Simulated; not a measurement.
# O4AsSi, a composed functional: a self-consistent calculation at fixed positions

Program: an electronic-structure code (development build), plane waves with its own PAW datasets. The cell is a known structure type with other elements put in, at an estimated volume. It was generated, and needn't be a real material.

## Input

Lengths are in Å, energies in eV and positions fractional. Keys for the starting density, mixing and convergence are left out.

```yaml
crystal:
  lattice:
    - [0.0, 4.738658, 0.0]
    - [4.738658, 0.0, 0.0]
    - [2.369329, 2.369329, -3.615135]
  atoms:
    - { symbol: O, position: [0.40589, 0.29022, 0.73524] }
    - { symbol: O, position: [0.70978, 0.14113, 0.26476] }
    - { symbol: O, position: [0.85887, 0.97454, 0.73524] }
    - { symbol: O, position: [0.02546, 0.59411, 0.26476] }
    - { symbol: As, position: [0.0, 0.0, 0.0] }
    - { symbol: Si, position: [0.75, 0.25, 0.5] }
kpoints:
  mp_grid: { grid: [3, 3, 3], shift: [0, 0, 0] }
magnetization:
  spin_polarized: false
scf:
  occupations: { method: gaussian, width: 0.037 }
hamiltonian:
  pseudopotentials: { kind: paw }
  xc:
    exchange: hjs_pbesol
    correlation: pbesol
    exx: { coeff: 0.191, omega: 0.265 }
basis:
  ecutwfc: 420
```

## Result

The hybrid ran on the mesh above. Its free energy and density were then corrected to a 5×5×5 mesh, by adding the change that a PBEsol run showed between the two meshes.

- Free energy: -7696.0516 eV per cell, -1282.6753 eV per atom (its zero depends on the PAW datasets)
- Valence electrons: 43
- k-points at the start of the run: 6
- Spin: not polarised

Electrons near each atom are the smooth valence density's integral over a sphere (radii in Å: O 0.95, As 1.40, Si 1.40). The spheres may overlap, only waves up to 11 Å⁻¹ are summed, and the values aren't ionic charges.

| Atom | Electrons |
|---|---|
| O 1 | 5.95 |
| O 2 | 5.95 |
| O 3 | 5.95 |
| O 4 | 5.95 |
| As 5 | 15.72 |
| Si 6 | 8.54 |

Long-wave Fourier components of the smooth valence density, as its integral over the cell times exp(-iG·r), in electrons:

| h k l | d, Å | Re | Im |
|---|---|---|---|
| 0 1 0 | 3.963 | 14.0 | -6.93 |
| 0 1 1 | 3.963 | 14.0 | 6.93 |
| 1 0 0 | 3.963 | 14.0 | 6.93 |
| 1 0 1 | 3.963 | 14.0 | -6.93 |
| 0 0 1 | 3.615 | 7.56 | 0.00 |
| 1 1 1 | 3.351 | 7.67 | 0.00 |
| 1 -1 0 | 3.351 | 7.67 | 0.00 |
| 1 1 0 | 2.458 | 9.16 | 12.8 |
| 1 1 2 | 2.458 | 9.16 | -12.8 |
| 1 -1 1 | 2.458 | 9.16 | 12.8 |
| 1 -1 -1 | 2.458 | 9.16 | -12.8 |
| 0 2 1 | 2.369 | -1.31 | 0.00 |
| 2 0 1 | 2.369 | -1.31 | 0.00 |
| 0 1 -1 | 2.148 | 5.49 | -2.64 |

This state isn't known to be the ground state.
